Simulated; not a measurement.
# SrNiS3, a composed functional: a self-consistent calculation at fixed positions

Program: an electronic-structure code (development build), plane waves with its own PAW datasets. The cell is a known structure type with other elements put in, at an estimated volume. It was generated, and needn't be a real material.

## Input

Lengths are in Å, energies in eV and positions fractional. Keys for the starting density, mixing and convergence are left out.

```yaml
crystal:
  lattice:
    - [4.45427965, 0.0, 0.0]
    - [0.0, 4.45427965, 0.0]
    - [0.0, 0.0, 4.45427965]
  atoms:
    - { symbol: Sr, position: [0.0, 0.0, 0.0] }
    - { symbol: Ni, position: [0.5, 0.5, 0.5], spin: 2.0 }
    - { symbol: S, position: [0.0, 0.5, 0.5] }
    - { symbol: S, position: [0.5, 0.0, 0.5] }
    - { symbol: S, position: [0.5, 0.5, 0.0] }
kpoints:
  mp_grid: { grid: [4, 4, 4], shift: [0, 0, 0] }
magnetization:
  spin_polarized: true
scf:
  occupations: { method: gaussian, width: 0.0252 }
hamiltonian:
  pseudopotentials: { kind: paw }
  xc:
    exchange: hjs_pbesol
    correlation: pbesol
    exx: { coeff: 0.33, omega: 0.254 }
basis:
  ecutwfc: 420
```

## Result

- Free energy: -12010.9863 eV per cell, -2402.1973 eV per atom (its zero depends on the PAW datasets)
- Energy extrapolated to zero smearing: -12010.9862 eV per cell
- Valence electrons: 46
- k-points at the start of the run: 10
- Spin: collinear
- Total spin moment of the cell: about 0.4 μB

Electrons near each atom are the smooth valence density's integral over a sphere (radii in Å: Sr 1.40, Ni 1.38, S 1.32). The spheres may overlap, only waves up to 11 Å⁻¹ are summed, and the values aren't ionic charges. The spin moments are the program's own, from other spheres that don't overlap.

| Atom | Electrons | Spin moment, μB |
|---|---|---|
| Sr 1 | 8.00 | 0.00 |
| Ni 2 | 18.15 | 1.20 |
| S 3 | 5.41 | -0.19 |
| S 4 | 5.41 | -0.19 |
| S 5 | 5.42 | -0.19 |

Long-wave Fourier components of the smooth valence density, as its integral over the cell times exp(-iG·r), in electrons:

| h k l | d, Å | Re | Im |
|---|---|---|---|
| 0 0 1 | 4.454 | -13.0 | 0.00 |
| 0 1 0 | 4.454 | -13.0 | 0.00 |
| 1 0 0 | 4.454 | -13.0 | 0.00 |
| 0 1 1 | 3.150 | 15.7 | 0.00 |
| 0 1 -1 | 3.150 | 15.7 | 0.00 |
| 1 0 1 | 3.150 | 15.7 | 0.00 |
| 1 0 -1 | 3.150 | 15.7 | 0.00 |
| 1 1 0 | 3.150 | 15.7 | 0.00 |
| 1 -1 0 | 3.150 | 15.7 | 0.00 |
| 1 1 1 | 2.572 | -2.99 | 0.00 |
| 1 1 -1 | 2.572 | -2.99 | 0.00 |
| 1 -1 1 | 2.572 | -2.99 | 0.00 |
| 1 -1 -1 | 2.572 | -2.99 | 0.00 |
| 0 0 2 | 2.227 | 17.9 | 0.00 |

This state isn't known to be the ground state.
